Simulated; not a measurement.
# Hg4Sr4Ca4, r2SCAN: a self-consistent calculation at fixed positions

Program: an electronic-structure code (development build), plane waves with its own PAW datasets. The cell is a known structure type with other elements put in, then strained and with its atoms displaced. It was generated, and needn't be a real material.

## Input

Lengths are in Å, energies in eV and positions fractional. Keys for the starting density, mixing and convergence are left out.

```yaml
crystal:
  lattice:
    - [8.217693, -0.004971, 0.000701]
    - [-0.003032, 4.992236, -0.025566]
    - [0.000803, -0.047989, 9.351197]
  atoms:
    - { symbol: Hg, position: [0.261616, 0.272746, 0.389023] }
    - { symbol: Hg, position: [0.229417, 0.762238, 0.872922] }
    - { symbol: Hg, position: [0.781228, 0.230775, 0.103267] }
    - { symbol: Hg, position: [0.737991, 0.751862, 0.593997] }
    - { symbol: Sr, position: [0.031066, 0.226857, 0.678138] }
    - { symbol: Sr, position: [0.463522, 0.747259, 0.171581] }
    - { symbol: Sr, position: [0.545528, 0.295268, 0.818805] }
    - { symbol: Sr, position: [0.959946, 0.745514, 0.326793] }
    - { symbol: Ca, position: [0.15238, 0.252131, 0.047614] }
    - { symbol: Ca, position: [0.336891, 0.74038, 0.567924] }
    - { symbol: Ca, position: [0.643459, 0.244209, 0.4181] }
    - { symbol: Ca, position: [0.838756, 0.75906, 0.912854] }
kpoints:
  mp_grid: { grid: [3, 4, 2], shift: [0.0, 0.5, 0.0] }
magnetization:
  spin_polarized: false
scf:
  occupations: { method: fermi_dirac }
  lower_state_search: "off"
hamiltonian:
  pseudopotentials: { kind: paw }
  xc: r2scan
basis:
  ecutwfc: 500
```

## Result

- Free energy: -76822.9490 eV per cell, -6401.9124 eV per atom (its zero depends on the PAW datasets)
- Energy extrapolated to zero smearing: -76822.7157 eV per cell
- Valence electrons: 160
- k-points at the start of the run: 12
- Spin: not polarised

Electrons near each atom are the smooth valence density's integral over a sphere (radii in Å: Hg 1.40, Sr 1.40, Ca 1.40). The spheres may overlap, only waves up to 11 Å⁻¹ are summed, and the values aren't ionic charges.

| Atom | Electrons |
|---|---|
| Hg 1 | 18.68 |
| Hg 2 | 18.70 |
| Hg 3 | 18.68 |
| Hg 4 | 18.70 |
| Sr 5 | 8.02 |
| Sr 6 | 7.99 |
| Sr 7 | 8.01 |
| Sr 8 | 8.01 |
| Ca 9 | 8.43 |
| Ca 10 | 8.45 |
| Ca 11 | 8.44 |
| Ca 12 | 8.45 |

Long-wave Fourier components of the smooth valence density, as its integral over the cell times exp(-iG·r), in electrons:

| h k l | d, Å | Re | Im |
|---|---|---|---|
| 0 0 1 | 9.351 | -1.77 | 2.26 |
| 1 0 0 | 8.218 | 3.14 | 0.41 |
| 1 0 1 | 6.173 | 11.4 | 1.99 |
| 1 0 -1 | 6.172 | 7.61 | -0.77 |
| 0 1 0 | 4.992 | 0.00 | 0.56 |
| 0 0 2 | 4.675 | 15.0 | 4.55 |
| 0 1 -1 | 4.423 | 32.6 | -4.13 |
| 0 1 1 | 4.385 | -26.0 | -2.76 |
| 1 -1 0 | 4.269 | 3.63 | 4.45 |
| 1 1 0 | 4.264 | 3.27 | 2.34 |
| 2 0 0 | 4.109 | -47.9 | 1.05 |
| 1 0 2 | 4.064 | 37.4 | 3.80 |
| 1 0 -2 | 4.064 | -36.4 | 4.30 |
| 1 -1 1 | 3.896 | -23.0 | 1.51 |

This state isn't known to be the ground state.
